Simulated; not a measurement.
# Be18O18, PBE +U: a self-consistent calculation at fixed positions

Program: an electronic-structure code (development build), plane waves with its own PAW datasets. The cell is a crystal's, with a point defect. It was generated, and needn't be a real material.

## Input

Lengths are in Å, energies in eV and positions fractional. Keys for the starting density, mixing and convergence are left out.

```yaml
crystal:
  lattice:
    - [8.18643234, 0.0, 0.0]
    - [-4.09321617, 7.08965838, 0.0]
    - [0.0, 0.0, 4.40702941]
  atoms:
    - { symbol: Be, position: [0.111111111, 0.888888889, 0.0] }
    - { symbol: Be, position: [0.111111111, 0.222222222, 0.0] }
    - { symbol: Be, position: [0.12720027, 0.563600135, 0.008760547] }
    - { symbol: Be, position: [0.444444444, 0.888888889, 0.0] }
    - { symbol: Be, position: [0.444444444, 0.222222222, 0.0] }
    - { symbol: Be, position: [0.444444444, 0.555555556, 0.0] }
    - { symbol: Be, position: [0.777777778, 0.888888889, 0.0] }
    - { symbol: Be, position: [0.769733199, 0.206133064, 0.008760547] }
    - { symbol: Be, position: [0.769733199, 0.563600135, 0.008760547] }
    - { symbol: Be, position: [0.222222222, 0.777777778, 0.5] }
    - { symbol: Be, position: [0.222222222, 0.111111111, 0.5] }
    - { symbol: Be, position: [0.222222222, 0.444444444, 0.5] }
    - { symbol: Be, position: [0.555555556, 0.777777778, 0.5] }
    - { symbol: Be, position: [0.555555556, 0.111111111, 0.5] }
    - { symbol: Be, position: [0.555555556, 0.444444444, 0.5] }
    - { symbol: Be, position: [0.888888889, 0.777777778, 0.5] }
    - { symbol: Be, position: [0.888888889, 0.111111111, 0.5] }
    - { symbol: Be, position: [0.888888889, 0.444444444, 0.47267472] }
    - { symbol: O, position: [0.111111111, 0.888888889, 0.379] }
    - { symbol: O, position: [0.111111111, 0.222222222, 0.379] }
    - { symbol: O, position: [0.111111111, 0.555555556, 0.379] }
    - { symbol: O, position: [0.444444444, 0.888888889, 0.379] }
    - { symbol: O, position: [0.444444444, 0.222222222, 0.379] }
    - { symbol: O, position: [0.444444444, 0.555555556, 0.379] }
    - { symbol: O, position: [0.777777778, 0.888888889, 0.379] }
    - { symbol: O, position: [0.777777778, 0.222222222, 0.379] }
    - { symbol: O, position: [0.777777778, 0.555555556, 0.379] }
    - { symbol: O, position: [0.222222222, 0.777777778, 0.879] }
    - { symbol: O, position: [0.222222222, 0.111111111, 0.879] }
    - { symbol: O, position: [0.222222222, 0.444444444, 0.879] }
    - { symbol: O, position: [0.555555556, 0.777777778, 0.879] }
    - { symbol: O, position: [0.555555556, 0.111111111, 0.879] }
    - { symbol: O, position: [0.555555556, 0.444444444, 0.879] }
    - { symbol: O, position: [0.888888889, 0.777777778, 0.879] }
    - { symbol: O, position: [0.888888889, 0.111111111, 0.879] }
    - { symbol: O, position: [0.888888889, 0.444444444, 0.879], spin: 1.0 }
kpoints:
  mp_grid: { grid: [3, 3, 4], shift: [0.0, 0.0, 0.5] }
magnetization:
  spin_polarized: true
scf:
  occupations: { method: gaussian, width: 0.0175 }
hamiltonian:
  pseudopotentials: { kind: paw }
  xc: pbe
  hubbard:
    projectors: all-electron-ortho-atomic
    sites: [{ species: O, l: p, u_eff: 6.51 }]
basis:
  ecutwfc: 420
total_charge: 1
```

## Result

- Free energy: -11918.3616 eV per cell, -331.0656 eV per atom (its zero depends on the PAW datasets)
- Energy extrapolated to zero smearing: -11918.3616 eV per cell
- Valence electrons: 143
- k-points at the start of the run: 18 (the crystal's symmetry wasn't imposed)
- Spin: collinear
- Total spin moment of the cell: about 1.0 μB

Electrons near each atom are the smooth valence density's integral over a sphere (radii in Å: Be 1.31, O 0.95). The spheres may overlap, only waves up to 11 Å⁻¹ are summed, and the values aren't ionic charges. The spin moments are the program's own, from other spheres that don't overlap.

| Atom | Electrons | Spin moment, μB |
|---|---|---|
| Be 1 | 4.15 | 0.00 |
| Be 2 | 4.14 | 0.00 |
| Be 3 | 4.16 | 0.00 |
| Be 4 | 4.14 | 0.00 |
| Be 5 | 4.14 | 0.00 |
| Be 6 | 4.15 | 0.00 |
| Be 7 | 4.14 | 0.00 |
| Be 8 | 4.11 | 0.01 |
| Be 9 | 4.16 | 0.00 |
| Be 10 | 4.15 | 0.00 |
| Be 11 | 4.14 | 0.00 |
| Be 12 | 4.14 | 0.00 |
| Be 13 | 4.15 | 0.00 |
| Be 14 | 4.15 | 0.00 |
| Be 15 | 4.14 | 0.00 |
| Be 16 | 4.15 | 0.00 |
| Be 17 | 4.15 | 0.00 |
| Be 18 | 4.17 | 0.00 |
| O 19 | 5.97 | 0.00 |
| O 20 | 5.97 | 0.00 |
| O 21 | 5.99 | 0.01 |
| O 22 | 5.97 | 0.00 |
| O 23 | 5.97 | 0.00 |
| O 24 | 5.97 | 0.00 |
| O 25 | 5.97 | 0.00 |
| O 26 | 5.99 | 0.02 |
| O 27 | 5.99 | 0.01 |
| O 28 | 5.98 | 0.02 |
| O 29 | 5.97 | 0.00 |
| O 30 | 5.98 | 0.00 |
| O 31 | 5.97 | 0.00 |
| O 32 | 5.97 | 0.02 |
| O 33 | 5.98 | 0.00 |
| O 34 | 5.97 | 0.02 |
| O 35 | 5.97 | 0.02 |
| O 36 | 5.59 | 0.67 |

Long-wave Fourier components of the smooth valence density, as its integral over the cell times exp(-iG·r), in electrons:

| h k l | d, Å | Re | Im |
|---|---|---|---|
| 0 1 0 | 7.090 | 0.42 | 0.24 |
| 1 0 0 | 7.090 | -0.46 | -0.30 |
| 1 -1 0 | 7.090 | 0.49 | 0.25 |
| 0 0 1 | 4.407 | -0.28 | -0.59 |
| 1 1 0 | 4.093 | 0.22 | 0.39 |
| 1 -2 0 | 4.093 | -0.45 | 0.01 |
| 2 -1 0 | 4.093 | 0.27 | 0.46 |
| 0 1 1 | 3.743 | 0.14 | 0.48 |
| 0 1 -1 | 3.743 | 0.42 | -0.21 |
| 1 0 1 | 3.743 | -0.04 | -0.49 |
| 1 0 -1 | 3.743 | -0.59 | 0.13 |
| 1 -1 1 | 3.743 | 0.18 | 0.57 |
| 1 -1 -1 | 3.743 | 0.45 | -0.21 |
| 0 2 0 | 3.545 | -0.23 | -0.32 |

This state isn't known to be the ground state.
